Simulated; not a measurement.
# Fe2C2O6, PBE +U: a self-consistent calculation at fixed positions

Program: an electronic-structure code (development build), plane waves with its own PAW datasets. The cell is a known structure type with other elements put in, at an estimated volume. It was generated, and needn't be a real material.

## Input

Lengths are in Å, energies in eV and positions fractional. Keys for the starting density, mixing and convergence are left out.

```yaml
crystal:
  lattice:
    - [4.72197, 0.0, 0.0]
    - [-2.360985, 4.089352, 0.0]
    - [-2.360985, 1.363117, 5.157683]
  atoms:
    - { symbol: Fe, position: [0.0, 0.0, 0.0] }
    - { symbol: Fe, position: [0.5, 0.5, 0.5] }
    - { symbol: C, position: [0.25, 0.75, 0.75] }
    - { symbol: C, position: [0.75, 0.25, 0.25] }
    - { symbol: O, position: [0.51975, 0.75, 0.75] }
    - { symbol: O, position: [0.25, 0.01975, 0.75] }
    - { symbol: O, position: [0.98025, 0.48025, 0.75] }
    - { symbol: O, position: [0.48025, 0.25, 0.25] }
    - { symbol: O, position: [0.75, 0.98025, 0.25] }
    - { symbol: O, position: [0.01975, 0.51975, 0.25] }
kpoints:
  mp_grid: { grid: [5, 5, 4], shift: [0.5, 0.5, 0.0] }
magnetization:
  spin_polarized: false
scf:
  occupations: { method: fermi_dirac }
  lower_state_search: "off"
hamiltonian:
  pseudopotentials: { kind: paw }
  xc: pbe
  hubbard:
    projectors: all-electron-ortho-atomic
    sites: [{ species: Fe, l: d, u_eff: 4.85 }]
basis:
  ecutwfc: 420
```

## Result

- Free energy: -12858.9094 eV per cell, -1285.8909 eV per atom (its zero depends on the PAW datasets)
- Energy extrapolated to zero smearing: -12858.9094 eV per cell
- Valence electrons: 76
- k-points at the start of the run: 33
- Spin: not polarised

Electrons near each atom are the smooth valence density's integral over a sphere (radii in Å: Fe 1.40, C 1.06, O 0.95). The spheres may overlap, only waves up to 11 Å⁻¹ are summed, and the values aren't ionic charges.

| Atom | Electrons |
|---|---|
| Fe 1 | 15.27 |
| Fe 2 | 15.27 |
| C 3 | 6.11 |
| C 4 | 6.11 |
| O 5 | 5.97 |
| O 6 | 5.97 |
| O 7 | 5.97 |
| O 8 | 5.97 |
| O 9 | 5.97 |
| O 10 | 5.97 |

Eigenvalues of the Hubbard occupation matrices (for one spin):

- Fe 1 3d: 0.12 0.12 1.00 1.00 1.00
- Fe 2 3d: 0.12 0.12 1.00 1.00 1.00

Long-wave Fourier components of the smooth valence density, as its integral over the cell times exp(-iG·r), in electrons:

| h k l | d, Å | Re | Im |
|---|---|---|---|
| 1 0 -1 | 3.615 | 12.6 | 0.00 |
| 1 -1 0 | 3.615 | 12.6 | 0.00 |
| 0 1 1 | 3.615 | 12.6 | 0.00 |
| 0 1 -1 | 2.810 | 31.9 | 0.00 |
| 1 0 1 | 2.810 | 31.9 | 0.00 |
| 1 -1 -2 | 2.810 | 31.9 | 0.00 |
| 0 0 2 | 2.579 | -6.63 | 0.00 |
| 1 1 0 | 2.361 | 13.4 | 0.00 |
| 1 -2 -1 | 2.361 | 13.4 | 0.00 |
| 2 -1 -1 | 2.361 | 13.4 | 0.00 |
| 1 1 1 | 2.147 | 14.7 | 0.00 |
| 1 1 -1 | 2.147 | -14.7 | 0.00 |
| 1 -2 0 | 2.147 | 14.7 | 0.00 |
| 2 -1 0 | 2.147 | -14.7 | 0.00 |

This state isn't known to be the ground state.
